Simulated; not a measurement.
# Tb2Si4, PBE +U: a self-consistent calculation at fixed positions

Program: an electronic-structure code (development build), plane waves with its own PAW datasets. The cell is a known structure type with other elements put in, at an estimated volume. It was generated, and needn't be a real material.

## Input

Lengths are in Å, energies in eV and positions fractional. Keys for the starting density, mixing and convergence are left out.

```yaml
crystal:
  lattice:
    - [0.0, 4.11108707, 0.0]
    - [4.11108707, 0.0, 0.0]
    - [2.05554354, 2.05554354, -7.14707361]
  atoms:
    - { symbol: Tb, position: [0.0, 0.0, 0.0] }
    - { symbol: Tb, position: [0.75, 0.25, 0.5] }
    - { symbol: Si, position: [0.4165, 0.4165, 0.167] }
    - { symbol: Si, position: [0.1665, 0.6665, 0.667] }
    - { symbol: Si, position: [0.3335, 0.8335, 0.333] }
    - { symbol: Si, position: [0.5835, 0.5835, 0.833] }
kpoints:
  mp_grid: { grid: [5, 5, 3], shift: [0.5, 0.5, 0.0] }
magnetization:
  spin_polarized: false
scf:
  occupations: { method: methfessel_paxton, width: 0.0269 }
hamiltonian:
  pseudopotentials: { kind: paw }
  xc: pbe
  hubbard:
    projectors: all-electron-ortho-atomic
    sites: [{ species: Tb, l: f, u_eff: 3.47 }]
basis:
  ecutwfc: 420
```

## Result

- Free energy: -22421.1253 eV per cell, -3736.8542 eV per atom (its zero depends on the PAW datasets)
- Energy extrapolated to zero smearing: -22421.1253 eV per cell
- Valence electrons: 54
- k-points at the start of the run: 38 (the crystal's symmetry wasn't imposed)
- Spin: not polarised

Electrons near each atom are the smooth valence density's integral over a sphere (radii in Å: Tb 1.40, Si 1.40). The spheres may overlap, only waves up to 11 Å⁻¹ are summed, and the values aren't ionic charges.

| Atom | Electrons |
|---|---|
| Tb 1 | 16.82 |
| Tb 2 | 16.82 |
| Si 3 | 3.53 |
| Si 4 | 3.54 |
| Si 5 | 3.53 |
| Si 6 | 3.54 |

Eigenvalues of the Hubbard occupation matrices (for one spin):

- Tb 1 4f: 0.03 0.03 0.17 0.99 0.99 1.00 1.00
- Tb 2 4f: 0.03 0.03 0.17 0.99 0.99 1.00 1.00

Long-wave Fourier components of the smooth valence density, as its integral over the cell times exp(-iG·r), in electrons:

| h k l | d, Å | Re | Im |
|---|---|---|---|
| 0 1 1 | 3.951 | 10.5 | 10.5 |
| 1 0 1 | 3.951 | 10.5 | -10.5 |
| 0 1 0 | 3.951 | 10.5 | -10.5 |
| 1 0 0 | 3.951 | 10.5 | 10.5 |
| 0 0 2 | 3.574 | 22.8 | 0.00 |
| 0 1 2 | 3.113 | 11.9 | -11.9 |
| 1 0 2 | 3.113 | 11.9 | 11.9 |
| 0 1 -1 | 3.113 | 11.9 | 11.9 |
| 1 0 -1 | 3.113 | 11.9 | -11.9 |
| 1 1 2 | 2.693 | 22.6 | 0.00 |
| 1 -1 1 | 2.693 | 22.6 | 0.00 |
| 1 -1 -1 | 2.693 | 22.6 | 0.00 |
| 1 1 0 | 2.693 | 22.6 | 0.00 |
| 0 1 3 | 2.347 | 9.93 | 9.93 |

This state isn't known to be the ground state.
